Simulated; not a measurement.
# Pa8, r2SCAN: a self-consistent calculation at fixed positions

Program: an electronic-structure code (development build), plane waves with its own PAW datasets. The cell is disordered. It was generated, and needn't be a real material.

## Input

Lengths are in Å, energies in eV and positions fractional. Keys for the starting density, mixing and convergence are left out.

```yaml
crystal:
  lattice:
    - [6.076583, -0.247869, 0.06411]
    - [0.539138, 5.511295, -1.640315]
    - [1.821894, -0.76587, 6.446735]
  atoms:
    - { symbol: Pa, position: [0.841492, 0.226296, 0.759282] }
    - { symbol: Pa, position: [0.852414, 0.302106, 0.336501] }
    - { symbol: Pa, position: [0.639454, 0.837906, 0.460212] }
    - { symbol: Pa, position: [0.74665, 0.791735, 0.924256] }
    - { symbol: Pa, position: [0.252608, 0.932603, 0.2868] }
    - { symbol: Pa, position: [0.399312, 0.450899, 0.718035] }
    - { symbol: Pa, position: [0.234583, 0.053441, 0.891081] }
    - { symbol: Pa, position: [0.411838, 0.406639, 0.239013] }
kpoints:
  mp_grid: { grid: [3, 4, 3], shift: [0.5, 0.0, 0.5] }
magnetization:
  spin_polarized: false
scf:
  occupations: { method: fermi_dirac }
  lower_state_search: "off"
hamiltonian:
  pseudopotentials: { kind: paw }
  xc: r2scan
basis:
  ecutwfc: 500
```

## Result

- Free energy: -109257.0651 eV per cell, -13657.1331 eV per atom (its zero depends on the PAW datasets)
- Energy extrapolated to zero smearing: -109256.7336 eV per cell
- Valence electrons: 104
- k-points at the start of the run: 19
- Spin: not polarised

Electrons near each atom are the smooth valence density's integral over a sphere (radii in Å: Pa 1.40). The spheres may overlap, only waves up to 11 Å⁻¹ are summed, and the values aren't ionic charges.

| Atom | Electrons |
|---|---|
| Pa 1 | 10.13 |
| Pa 2 | 10.13 |
| Pa 3 | 10.09 |
| Pa 4 | 9.89 |
| Pa 5 | 10.08 |
| Pa 6 | 9.99 |
| Pa 7 | 10.16 |
| Pa 8 | 10.09 |

Long-wave Fourier components of the smooth valence density, as its integral over the cell times exp(-iG·r), in electrons:

| h k l | d, Å | Re | Im |
|---|---|---|---|
| 0 0 1 | 5.963 | -1.25 | -0.05 |
| 1 0 0 | 5.745 | -10.7 | 2.87 |
| 0 1 0 | 5.321 | 6.34 | -8.37 |
| 0 1 -1 | 5.056 | 2.27 | 0.96 |
| 1 0 1 | 5.033 | -1.86 | -3.35 |
| 1 1 0 | 4.284 | 5.32 | -10.3 |
| 1 -1 1 | 4.029 | 2.62 | -2.31 |
| 1 -1 0 | 3.610 | 9.55 | 4.19 |
| 1 1 -1 | 3.598 | 0.59 | 1.62 |
| 1 0 -1 | 3.596 | 7.75 | -6.35 |
| 0 1 1 | 3.376 | 4.87 | 0.89 |
| 1 1 1 | 3.371 | -6.53 | -0.25 |
| 0 1 -2 | 3.176 | 10.2 | 5.81 |
| 1 -1 2 | 3.120 | 4.92 | 1.51 |

This state isn't known to be the ground state.
